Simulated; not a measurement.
# Mg2Cu4O6, LDA: a self-consistent calculation at fixed positions

Program: an electronic-structure code (development build), plane waves with its own PAW datasets. The cell is strained, with displaced atoms. It was generated, and needn't be a real material.

## Input

Lengths are in Å, energies in eV and positions fractional. Keys for the starting density, mixing and convergence are left out.

```yaml
crystal:
  lattice:
    - [3.914844, 0.04623, 0.006238]
    - [0.108064, 9.431575, 0.010574]
    - [0.004975, 0.003608, 3.164452]
  atoms:
    - { symbol: Mg, position: [0.225169, 0.224975, 0.360546] }
    - { symbol: Mg, position: [0.811544, 0.723588, 0.652449] }
    - { symbol: Cu, position: [0.677386, 0.100575, 0.775241] }
    - { symbol: Cu, position: [0.713691, 0.418548, 0.860901] }
    - { symbol: Cu, position: [0.241113, 0.899226, 0.225143] }
    - { symbol: Cu, position: [0.249111, 0.605554, 0.186013] }
    - { symbol: O, position: [0.773805, 0.255536, 0.449327] }
    - { symbol: O, position: [0.291998, 0.755797, 0.529004] }
    - { symbol: O, position: [0.257899, 0.07633, 0.927414] }
    - { symbol: O, position: [0.250209, 0.406814, 0.901263] }
    - { symbol: O, position: [0.741919, 0.910049, 0.130903] }
    - { symbol: O, position: [0.758788, 0.594245, 0.19044] }
kpoints:
  mp_grid: { grid: [5, 2, 6], shift: [0.5, 0.0, 0.5] }
magnetization:
  spin_polarized: false
scf:
  occupations: { method: fermi_dirac }
  lower_state_search: "off"
hamiltonian:
  pseudopotentials: { kind: paw }
  xc: lda
basis:
  ecutwfc: 420
```

## Result

- Free energy: -33355.1558 eV per cell, -2779.5963 eV per atom (its zero depends on the PAW datasets)
- Energy extrapolated to zero smearing: -33355.0591 eV per cell
- Valence electrons: 132
- k-points at the start of the run: 30
- Spin: not polarised

Electrons near each atom are the smooth valence density's integral over a sphere (radii in Å: Mg 1.40, Cu 1.40, O 0.95). The spheres may overlap, only waves up to 11 Å⁻¹ are summed, and the values aren't ionic charges.

| Atom | Electrons |
|---|---|
| Mg 1 | 10.01 |
| Mg 2 | 9.93 |
| Cu 3 | 19.52 |
| Cu 4 | 19.11 |
| Cu 5 | 19.83 |
| Cu 6 | 19.40 |
| O 7 | 5.72 |
| O 8 | 5.88 |
| O 9 | 5.75 |
| O 10 | 5.63 |
| O 11 | 5.58 |
| O 12 | 5.74 |

Long-wave Fourier components of the smooth valence density, as its integral over the cell times exp(-iG·r), in electrons:

| h k l | d, Å | Re | Im |
|---|---|---|---|
| 0 1 0 | 9.430 | -0.53 | 2.75 |
| 0 2 0 | 4.715 | 5.75 | -6.04 |
| 1 0 0 | 3.914 | -6.25 | -2.35 |
| 1 1 0 | 3.645 | 16.4 | 1.09 |
| 1 -1 0 | 3.586 | -22.1 | -11.1 |
| 0 0 1 | 3.164 | 14.8 | -5.49 |
| 0 3 0 | 3.143 | -2.04 | -1.27 |
| 1 2 0 | 3.047 | -6.02 | 5.56 |
| 0 1 1 | 3.002 | 16.3 | -2.68 |
| 0 1 -1 | 2.998 | -30.7 | -1.49 |
| 1 -2 0 | 2.978 | -7.19 | 0.58 |
| 0 2 1 | 2.630 | 30.8 | 7.41 |
| 0 2 -1 | 2.625 | 24.3 | 3.42 |
| 1 3 0 | 2.479 | 39.4 | 10.2 |

This state isn't known to be the ground state.
